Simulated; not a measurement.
# Ba2CaOsO6, a composed functional: a self-consistent calculation at fixed positions

Program: an electronic-structure code (development build), plane waves with its own PAW datasets. The cell is strained, with displaced atoms. It was generated, and needn't be a real material.

## Input

Lengths are in Å, energies in eV and positions fractional. Keys for the starting density, mixing and convergence are left out.

```yaml
crystal:
  lattice:
    - [0.09237, 4.249726, 4.3109]
    - [4.259016, 0.062554, 4.340717]
    - [4.260071, 4.280598, 0.061499]
  atoms:
    - { symbol: Ba, position: [0.243535, 0.222248, 0.278104] }
    - { symbol: Ba, position: [0.712855, 0.771579, 0.770531] }
    - { symbol: Ca, position: [0.488769, 0.529509, 0.473916] }
    - { symbol: Os, position: [0.013218, 0.00381, 0.986065] }
    - { symbol: O, position: [0.804396, 0.233023, 0.213697] }
    - { symbol: O, position: [0.253027, 0.760497, 0.219073] }
    - { symbol: O, position: [0.227644, 0.756084, 0.800528] }
    - { symbol: O, position: [0.781032, 0.229362, 0.779129] }
    - { symbol: O, position: [0.23441, 0.248258, 0.763312] }
    - { symbol: O, position: [0.753282, 0.771294, 0.233759] }
kpoints:
  mp_grid: { grid: [4, 4, 4], shift: [0.0, 0.0, 0.5] }
magnetization:
  spin_polarized: false
scf:
  occupations: { method: fermi_dirac }
  lower_state_search: "off"
hamiltonian:
  pseudopotentials: { kind: paw }
  xc: { exchange: r2scan, correlation: pbe }
basis:
  ecutwfc: 500
```

## Result

- Free energy: -28565.3034 eV per cell, -2856.5303 eV per atom (its zero depends on the PAW datasets)
- Energy extrapolated to zero smearing: -28565.1930 eV per cell
- Valence electrons: 82
- k-points at the start of the run: 32
- Spin: not polarised

Electrons near each atom are the smooth valence density's integral over a sphere (radii in Å: Ba 1.40, Ca 1.40, Os 1.40, O 0.95). The spheres may overlap, only waves up to 11 Å⁻¹ are summed, and the values aren't ionic charges.

| Atom | Electrons |
|---|---|
| Ba 1 | 7.33 |
| Ba 2 | 7.34 |
| Ca 3 | 8.81 |
| Os 4 | 15.62 |
| O 5 | 5.72 |
| O 6 | 5.75 |
| O 7 | 5.77 |
| O 8 | 5.74 |
| O 9 | 5.69 |
| O 10 | 5.67 |

Long-wave Fourier components of the smooth valence density, as its integral over the cell times exp(-iG·r), in electrons:

| h k l | d, Å | Re | Im |
|---|---|---|---|
| 1 1 1 | 4.987 | 7.80 | -0.96 |
| 0 0 1 | 4.893 | 10.5 | -0.36 |
| 0 1 0 | 4.890 | 9.39 | 1.21 |
| 1 0 0 | 4.844 | 7.62 | -2.03 |
| 1 1 0 | 4.294 | 18.0 | -5.08 |
| 1 0 1 | 4.233 | 18.4 | 1.89 |
| 0 1 1 | 4.212 | 19.1 | 1.97 |
| 1 2 1 | 3.039 | 12.5 | 0.03 |
| 2 1 1 | 3.025 | 12.3 | 0.16 |
| 1 1 2 | 3.019 | 13.4 | 2.62 |
| 0 1 -1 | 3.004 | 11.8 | -0.65 |
| 1 0 -1 | 2.975 | 12.7 | -0.93 |
| 1 -1 0 | 2.953 | 12.2 | 4.96 |
| 2 2 1 | 2.607 | 2.46 | -0.66 |

This state isn't known to be the ground state.
